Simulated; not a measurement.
# Ni4C4O12, PBE +U: a self-consistent calculation at fixed positions

Program: an electronic-structure code (development build), plane waves with its own PAW datasets. The cell is a known structure type with other elements put in, at an estimated volume. It was generated, and needn't be a real material.

## Input

Lengths are in Å, energies in eV and positions fractional. Keys for the starting density, mixing and convergence are left out.

```yaml
crystal:
  lattice:
    - [2.17551588, 3.76810588, 0.0]
    - [6.52654965, -3.76810588, 0.0]
    - [0.0, -2.51206723, 4.18149108]
  atoms:
    - { symbol: Ni, position: [0.0, 0.0, 0.0] }
    - { symbol: Ni, position: [0.5, 0.5, 0.0] }
    - { symbol: Ni, position: [0.25, 0.25, 0.5] }
    - { symbol: Ni, position: [0.75, 0.75, 0.5] }
    - { symbol: C, position: [0.375, 0.875, 0.75] }
    - { symbol: C, position: [0.875, 0.375, 0.75] }
    - { symbol: C, position: [0.125, 0.625, 0.25] }
    - { symbol: C, position: [0.625, 0.125, 0.25] }
    - { symbol: O, position: [0.01935, 0.51935, 0.75] }
    - { symbol: O, position: [0.51935, 0.01935, 0.75] }
    - { symbol: O, position: [0.01935, 0.23065, 0.75] }
    - { symbol: O, position: [0.51935, 0.73065, 0.75] }
    - { symbol: O, position: [0.0863, 0.875, 0.75] }
    - { symbol: O, position: [0.5863, 0.375, 0.75] }
    - { symbol: O, position: [0.48065, 0.98065, 0.25] }
    - { symbol: O, position: [0.98065, 0.48065, 0.25] }
    - { symbol: O, position: [0.48065, 0.26935, 0.25] }
    - { symbol: O, position: [0.98065, 0.76935, 0.25] }
    - { symbol: O, position: [0.4137, 0.625, 0.25] }
    - { symbol: O, position: [0.9137, 0.125, 0.25] }
kpoints:
  mp_grid: { grid: [5, 3, 4], shift: [0.5, 0.5, 0.5] }
magnetization:
  spin_polarized: true
scf:
  occupations: { method: cold, width: 0.1126 }
hamiltonian:
  pseudopotentials: { kind: paw }
  xc: pbe
  hubbard:
    projectors: all-electron-ortho-atomic
    sites: [{ species: Ni, l: d, u_eff: 4.06 }]
basis:
  ecutwfc: 420
```

## Result

- Free energy: -31152.5451 eV per cell, -1557.6273 eV per atom (its zero depends on the PAW datasets)
- Energy extrapolated to zero smearing: -31152.5451 eV per cell
- Valence electrons: 160
- k-points at the start of the run: 30
- Spin: collinear
- Total spin moment of the cell: about 0.0 μB

Electrons near each atom are the smooth valence density's integral over a sphere (radii in Å: Ni 1.38, C 1.06, O 0.95). The spheres may overlap, only waves up to 11 Å⁻¹ are summed, and the values aren't ionic charges. The spin moments are the program's own, from other spheres that don't overlap.

| Atom | Electrons | Spin moment, μB |
|---|---|---|
| Ni 1 | 19.20 | -1.57 |
| Ni 2 | 19.20 | -1.57 |
| Ni 3 | 19.19 | 1.57 |
| Ni 4 | 19.19 | 1.57 |
| C 5 | 6.39 | 0.00 |
| C 6 | 6.39 | 0.00 |
| C 7 | 6.39 | 0.00 |
| C 8 | 6.39 | 0.00 |
| O 9 | 6.16 | 0.00 |
| O 10 | 6.16 | 0.00 |
| O 11 | 6.16 | 0.00 |
| O 12 | 6.16 | 0.00 |
| O 13 | 6.16 | 0.00 |
| O 14 | 6.16 | 0.00 |
| O 15 | 6.16 | 0.00 |
| O 16 | 6.16 | 0.00 |
| O 17 | 6.16 | 0.00 |
| O 18 | 6.16 | 0.00 |
| O 19 | 6.16 | 0.00 |
| O 20 | 6.16 | 0.00 |

Long-wave Fourier components of the smooth valence density, as its integral over the cell times exp(-iG·r), in electrons:

| h k l | d, Å | Re | Im |
|---|---|---|---|
| 1 1 -1 | 3.230 | 37.4 | 0.00 |
| 1 -1 0 | 3.230 | 37.4 | 0.00 |
| 0 2 1 | 3.230 | 37.4 | 0.00 |
| 0 2 -1 | 2.410 | 62.0 | 0.00 |
| 1 1 1 | 2.410 | 62.0 | 0.00 |
| 1 -1 -2 | 2.410 | 62.0 | 0.00 |
| 2 0 -1 | 2.175 | 31.4 | 0.00 |
| 1 3 0 | 2.175 | 31.4 | 0.00 |
| 1 -3 -1 | 2.175 | 31.4 | 0.00 |
| 0 0 2 | 2.091 | -0.50 | 0.00 |
| 1 3 -1 | 1.930 | 28.2 | 0.00 |
| 1 -3 0 | 1.930 | -28.2 | 0.00 |
| 2 0 -2 | 1.930 | -28.2 | 0.00 |
| 2 0 0 | 1.930 | 28.2 | 0.00 |

This state isn't known to be the ground state.
